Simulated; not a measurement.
# Te4Au2Cl2, a composed functional: a self-consistent calculation at fixed positions

Program: an electronic-structure code (development build), plane waves with its own PAW datasets. The cell is strained, with displaced atoms. It was generated, and needn't be a real material.

## Input

Lengths are in Å, energies in eV and positions fractional. Keys for the starting density, mixing and convergence are left out.

```yaml
crystal:
  lattice:
    - [3.888815, 0.004032, 0.033194]
    - [1.938456, -5.79831, 0.029675]
    - [-0.072441, 0.019336, -8.657757]
  atoms:
    - { symbol: Te, position: [0.688323, 0.759675, 0.943596] }
    - { symbol: Te, position: [0.410902, 0.209287, 0.445231] }
    - { symbol: Te, position: [0.391003, 0.199155, 0.053543] }
    - { symbol: Te, position: [0.539654, 0.800875, 0.574712] }
    - { symbol: Au, position: [0.050363, 0.819386, 0.737668] }
    - { symbol: Au, position: [0.893607, 0.185953, 0.242128] }
    - { symbol: Cl, position: [0.829111, 0.347867, 0.800045] }
    - { symbol: Cl, position: [0.214876, 0.651588, 0.276298] }
kpoints:
  mp_grid: { grid: [5, 3, 2], shift: [0.0, 0.0, 0.5] }
magnetization:
  spin_polarized: false
scf:
  occupations: { method: fermi_dirac }
  lower_state_search: "off"
hamiltonian:
  pseudopotentials: { kind: paw }
  xc: { exchange: r2scan, correlation: pbesol }
basis:
  ecutwfc: 500
```

## Result

- Free energy: -56545.0336 eV per cell, -7068.1292 eV per atom (its zero depends on the PAW datasets)
- Energy extrapolated to zero smearing: -56545.0255 eV per cell
- Valence electrons: 116
- k-points at the start of the run: 15
- Spin: not polarised

Electrons near each atom are the smooth valence density's integral over a sphere (radii in Å: Te 1.40, Au 1.40, Cl 1.28). The spheres may overlap, only waves up to 11 Å⁻¹ are summed, and the values aren't ionic charges.

| Atom | Electrons |
|---|---|
| Te 1 | 14.22 |
| Te 2 | 14.20 |
| Te 3 | 14.23 |
| Te 4 | 14.43 |
| Au 5 | 18.37 |
| Au 6 | 18.12 |
| Cl 7 | 6.26 |
| Cl 8 | 6.22 |

Long-wave Fourier components of the smooth valence density, as its integral over the cell times exp(-iG·r), in electrons:

| h k l | d, Å | Re | Im |
|---|---|---|---|
| 0 0 1 | 8.657 | 1.15 | 1.63 |
| 0 1 0 | 5.800 | 19.2 | 0.18 |
| 0 1 -1 | 4.829 | 34.7 | -2.86 |
| 0 1 1 | 4.809 | -40.0 | -2.31 |
| 0 0 2 | 4.328 | -3.67 | -0.87 |
| 1 0 0 | 3.689 | -5.63 | 3.86 |
| 1 1 0 | 3.684 | -7.09 | 3.40 |
| 0 1 -2 | 3.477 | -2.26 | 4.15 |
| 0 1 2 | 3.462 | 3.68 | -8.17 |
| 1 0 -1 | 3.412 | 9.73 | 5.35 |
| 1 1 -1 | 3.412 | -5.49 | 4.57 |
| 1 0 1 | 3.376 | 2.10 | 10.8 |
| 1 1 1 | 3.369 | -5.08 | -3.44 |
| 0 2 0 | 2.900 | -49.0 | -2.83 |

This state isn't known to be the ground state.
